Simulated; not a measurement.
# SnMnF6, PBE: a self-consistent calculation at fixed positions

Program: an electronic-structure code (development build), plane waves with its own PAW datasets. The cell matches entry 1537431 of the Crystallography Open Database, at 0.999 times its volume per atom.

## Input

Lengths are in Å, energies in eV and positions fractional. Keys for the starting density, mixing and convergence are left out.

```yaml
crystal:
  lattice:
    - [2.703874, 4.68324, 0.0]
    - [-2.703874, 4.68324, 0.0]
    - [0.0, -3.12216, 4.710039]
  atoms:
    - { symbol: Sn, position: [0.0, 0.0, 0.0] }
    - { symbol: Mn, position: [0.5, 0.5, 0.5] }
    - { symbol: F, position: [0.421, 0.809, 0.249] }
    - { symbol: F, position: [0.019, 0.421, 0.249] }
    - { symbol: F, position: [0.809, 0.019, 0.249] }
    - { symbol: F, position: [0.579, 0.191, 0.751] }
    - { symbol: F, position: [0.981, 0.579, 0.751] }
    - { symbol: F, position: [0.191, 0.981, 0.751] }
kpoints:
  mp_grid: { grid: [4, 4, 4], shift: [0.0, 0.0, 0.0] }
magnetization:
  spin_polarized: true
  magnetic_field: 5.03
scf:
  occupations: { method: gaussian, width: 0.0322 }
hamiltonian:
  pseudopotentials: { kind: paw }
  xc: pbe
basis:
  ecutwfc: 420
```

## Result

- Free energy: -14774.3208 eV per cell, -1846.7901 eV per atom (its zero depends on the PAW datasets)
- Energy extrapolated to zero smearing: -14774.3208 eV per cell
- Valence electrons: 71
- k-points at the start of the run: 36 (the crystal's symmetry wasn't imposed)
- Spin: collinear
- Total spin moment of the cell: about 5.0 μB

Electrons near each atom are the smooth valence density's integral over a sphere (radii in Å: Sn 1.40, Mn 1.40, F 0.96). The spheres may overlap, only waves up to 11 Å⁻¹ are summed, and the values aren't ionic charges. The spin moments are the program's own, from other spheres that don't overlap.

| Atom | Electrons | Spin moment, μB |
|---|---|---|
| Sn 1 | 12.47 | 0.00 |
| Mn 2 | 13.34 | 4.51 |
| F 3 | 6.67 | 0.02 |
| F 4 | 6.67 | 0.02 |
| F 5 | 6.67 | 0.02 |
| F 6 | 6.67 | 0.02 |
| F 7 | 6.67 | 0.02 |
| F 8 | 6.67 | 0.02 |

Long-wave Fourier components of the smooth valence density, as its integral over the cell times exp(-iG·r), in electrons:

| h k l | d, Å | Re | Im |
|---|---|---|---|
| 0 0 1 | 4.710 | -1.53 | 0.00 |
| 0 1 0 | 4.445 | 4.21 | 0.00 |
| 1 0 0 | 4.445 | 4.21 | 0.00 |
| 1 1 -1 | 4.445 | 4.21 | 0.00 |
| 0 1 -1 | 3.904 | 16.9 | 0.00 |
| 1 0 -1 | 3.904 | 16.9 | 0.00 |
| 1 1 0 | 3.904 | 16.9 | 0.00 |
| 0 1 1 | 2.820 | 21.1 | 0.00 |
| 1 0 1 | 2.820 | 21.1 | 0.00 |
| 1 1 -2 | 2.820 | 21.1 | 0.00 |
| 1 -1 0 | 2.704 | 3.29 | 0.00 |
| 1 2 -1 | 2.704 | 3.29 | 0.00 |
| 2 1 -1 | 2.704 | 3.29 | 0.00 |
| 0 1 -2 | 2.420 | -6.99 | 0.00 |

This state isn't known to be the ground state.
